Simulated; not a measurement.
# Nb3Ag, LDA: a self-consistent calculation at fixed positions

Program: an electronic-structure code (development build), plane waves with its own PAW datasets. The cell is a known structure type with other elements put in, at an estimated volume. It was generated, and needn't be a real material.

## Input

Lengths are in Å, energies in eV and positions fractional. Keys for the starting density, mixing and convergence are left out.

```yaml
crystal:
  lattice:
    - [4.25502752, 0.0, 0.0]
    - [0.0, 4.25502752, 0.0]
    - [0.0, 0.0, 4.01417689]
  atoms:
    - { symbol: Nb, position: [0.0, 0.5, 0.5] }
    - { symbol: Nb, position: [0.5, 0.0, 0.5] }
    - { symbol: Ag, position: [0.0, 0.0, 0.0] }
    - { symbol: Nb, position: [0.5, 0.5, 0.0] }
kpoints:
  mp_grid: { grid: [4, 4, 5], shift: [0.5, 0.5, 0.0] }
magnetization:
  spin_polarized: false
scf:
  occupations: { method: fermi_dirac }
hamiltonian:
  pseudopotentials: { kind: paw }
  xc: lda
basis:
  ecutwfc: 420
```

## Result

- Free energy: -20784.9641 eV per cell, -5196.2410 eV per atom (its zero depends on the PAW datasets)
- Energy extrapolated to zero smearing: -20784.8761 eV per cell
- Valence electrons: 58
- k-points at the start of the run: 9
- Spin: not polarised

Electrons near each atom are the smooth valence density's integral over a sphere (radii in Å: Nb 1.40, Ag 1.40). The spheres may overlap, only waves up to 11 Å⁻¹ are summed, and the values aren't ionic charges.

| Atom | Electrons |
|---|---|
| Nb 1 | 11.35 |
| Nb 2 | 11.35 |
| Ag 3 | 18.37 |
| Nb 4 | 11.40 |

Long-wave Fourier components of the smooth valence density, as its integral over the cell times exp(-iG·r), in electrons:

| h k l | d, Å | Re | Im |
|---|---|---|---|
| 0 1 0 | 4.255 | 6.12 | 0.00 |
| 1 0 0 | 4.255 | 6.12 | 0.00 |
| 0 0 1 | 4.014 | 6.12 | 0.00 |
| 1 1 0 | 3.009 | 5.87 | 0.00 |
| 1 -1 0 | 3.009 | 5.87 | 0.00 |
| 0 1 1 | 2.920 | 5.79 | 0.00 |
| 0 1 -1 | 2.920 | 5.79 | 0.00 |
| 1 0 1 | 2.920 | 5.79 | 0.00 |
| 1 0 -1 | 2.920 | 5.79 | 0.00 |
| 1 1 1 | 2.408 | 25.5 | 0.00 |
| 1 1 -1 | 2.408 | 25.5 | 0.00 |
| 1 -1 1 | 2.408 | 25.5 | 0.00 |
| 1 -1 -1 | 2.408 | 25.5 | 0.00 |
| 0 2 0 | 2.127 | 21.4 | 0.00 |

This state isn't known to be the ground state.
